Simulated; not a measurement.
# PdC3H9, PBE: a self-consistent calculation at fixed positions

Program: an electronic-structure code (development build), plane waves with its own PAW datasets. The system is an isolated atom, molecule or cluster in a periodic box.

## Input

Lengths are in Å, energies in eV and positions fractional. Keys for the starting density, mixing and convergence are left out.

```yaml
crystal:
  lattice:
    - [12.748605, 0.0, 0.0]
    - [0.0, 12.748605, 0.0]
    - [0.0, 0.0, 12.748605]
  atoms:
    - { symbol: Pd, position: [0.5, 0.5, 0.5] }
    - { symbol: C, position: [0.648696515, 0.5, 0.561087028] }
    - { symbol: H, position: [0.644125092, 0.5, 0.646464284] }
    - { symbol: H, position: [0.690129763, 0.430103134, 0.534480866] }
    - { symbol: H, position: [0.690129763, 0.569896866, 0.534480866] }
    - { symbol: C, position: [0.425651742, 0.628774959, 0.561087028] }
    - { symbol: H, position: [0.427937454, 0.624815991, 0.646464284] }
    - { symbol: H, position: [0.46546758, 0.699605638, 0.534480866] }
    - { symbol: H, position: [0.344402657, 0.629708772, 0.534480866] }
    - { symbol: C, position: [0.425651742, 0.371225041, 0.561087028] }
    - { symbol: H, position: [0.427937454, 0.375184009, 0.646464284] }
    - { symbol: H, position: [0.344402657, 0.370291228, 0.534480866] }
    - { symbol: H, position: [0.46546758, 0.300394362, 0.534480866] }
kpoints:
  mp_grid: { grid: [1, 1, 1], shift: [0.0, 0.0, 0.0] }
magnetization:
  spin_polarized: false
scf:
  occupations: { method: gaussian, width: 0.1671 }
  lower_state_search: "off"
hamiltonian:
  pseudopotentials: { kind: paw }
  xc: pbe
basis:
  ecutwfc: 420
```

## Result

- Free energy: -7866.6084 eV per cell, -605.1237 eV per atom (its zero depends on the PAW datasets)
- Energy extrapolated to zero smearing: -7866.5333 eV per cell
- Valence electrons: 39
- k-points at the start of the run: 1
- Spin: not polarised

Electrons near each atom are the smooth valence density's integral over a sphere (radii in Å: Pd 1.40, C 1.06, H 0.66). The spheres may overlap, only waves up to 11 Å⁻¹ are summed, and the values aren't ionic charges.

| Atom | Electrons |
|---|---|
| Pd 1 | 17.46 |
| C 2 | 4.39 |
| H 3 | 0.87 |
| H 4 | 0.87 |
| H 5 | 0.87 |
| C 6 | 4.39 |
| H 7 | 0.87 |
| H 8 | 0.87 |
| H 9 | 0.87 |
| C 10 | 4.39 |
| H 11 | 0.87 |
| H 12 | 0.87 |
| H 13 | 0.87 |

Long-wave Fourier components of the smooth valence density, as its integral over the cell times exp(-iG·r), in electrons:

| h k l | d, Å | Re | Im |
|---|---|---|---|
| 0 0 1 | 12.749 | -35.8 | 7.99 |
| 0 1 0 | 12.749 | -32.8 | 0.00 |
| 1 0 0 | 12.749 | -32.8 | -0.70 |
| 0 1 1 | 9.015 | 30.3 | -5.99 |
| 0 1 -1 | 9.015 | 30.3 | 5.99 |
| 1 0 1 | 9.015 | 30.6 | -5.38 |
| 1 0 -1 | 9.015 | 30.1 | 6.60 |
| 1 1 0 | 9.015 | 27.7 | -1.26 |
| 1 -1 0 | 9.015 | 27.7 | -1.26 |
| 1 1 1 | 7.360 | -25.3 | 5.43 |
| 1 1 -1 | 7.360 | -26.2 | -3.22 |
| 1 -1 1 | 7.360 | -25.3 | 5.43 |
| 1 -1 -1 | 7.360 | -26.2 | -3.22 |
| 0 0 2 | 6.374 | 28.0 | -12.5 |

This state isn't known to be the ground state.
